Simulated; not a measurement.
# Si2Ru2Sm2, PBE: a self-consistent calculation at fixed positions

Program: an electronic-structure code (development build), plane waves with its own PAW datasets. The cell matches entry 1536476 of the Crystallography Open Database, at 1.010 times its volume per atom.

## Input

Lengths are in Å, energies in eV and positions fractional. Keys for the starting density, mixing and convergence are left out.

```yaml
crystal:
  lattice:
    - [4.19652053, 0.0, 0.0]
    - [0.0, 4.19652053, 0.0]
    - [0.0, 0.0, 6.70761086]
  atoms:
    - { symbol: Si, position: [0.25, 0.25, 0.175] }
    - { symbol: Si, position: [0.75, 0.75, 0.825] }
    - { symbol: Ru, position: [0.75, 0.25, 0.0] }
    - { symbol: Ru, position: [0.25, 0.75, 0.0] }
    - { symbol: Sm, position: [0.25, 0.25, 0.679] }
    - { symbol: Sm, position: [0.75, 0.75, 0.321] }
kpoints:
  mp_grid: { grid: [4, 4, 3], shift: [0.5, 0.5, 0.0] }
magnetization:
  spin_polarized: true
scf:
  occupations: { method: fermi_dirac }
hamiltonian:
  pseudopotentials: { kind: paw }
  xc: pbe
basis:
  ecutwfc: 420
```

## Result

- Free energy: -29522.2967 eV per cell, -4920.3828 eV per atom (its zero depends on the PAW datasets)
- Energy extrapolated to zero smearing: -29522.0253 eV per cell
- Valence electrons: 72
- k-points at the start of the run: 6
- Spin: collinear
- Total spin moment of the cell: about 12.0 μB

Electrons near each atom are the smooth valence density's integral over a sphere (radii in Å: Si 1.40, Ru 1.40, Sm 1.40). The spheres may overlap, only waves up to 11 Å⁻¹ are summed, and the values aren't ionic charges. The spin moments are the program's own, from other spheres that don't overlap.

| Atom | Electrons | Spin moment, μB |
|---|---|---|
| Si 1 | 3.86 | -0.01 |
| Si 2 | 3.86 | -0.01 |
| Ru 3 | 15.52 | -0.07 |
| Ru 4 | 15.52 | -0.07 |
| Sm 5 | 13.83 | 5.61 |
| Sm 6 | 13.83 | 5.61 |

Long-wave Fourier components of the smooth valence density, as its integral over the cell times exp(-iG·r), in electrons:

| h k l | d, Å | Re | Im |
|---|---|---|---|
| 0 0 1 | 6.708 | 19.8 | 0.00 |
| 0 1 1 | 3.558 | 15.3 | 0.00 |
| 0 1 -1 | 3.558 | -15.3 | 0.00 |
| 1 0 1 | 3.558 | 15.3 | 0.00 |
| 1 0 -1 | 3.558 | -15.3 | 0.00 |
| 0 0 2 | 3.354 | 7.26 | 0.00 |
| 1 1 0 | 2.967 | -0.28 | 0.00 |
| 1 -1 0 | 2.967 | 0.28 | 0.00 |
| 1 1 1 | 2.714 | 23.7 | 0.00 |
| 1 1 -1 | 2.714 | 23.7 | 0.00 |
| 1 -1 1 | 2.714 | -23.7 | 0.00 |
| 1 -1 -1 | 2.714 | -23.7 | 0.00 |
| 0 1 2 | 2.620 | -12.8 | 0.00 |
| 0 1 -2 | 2.620 | 12.8 | 0.00 |

This state isn't known to be the ground state. An open f shell has many self-consistent states, and a run often ends in a higher one.
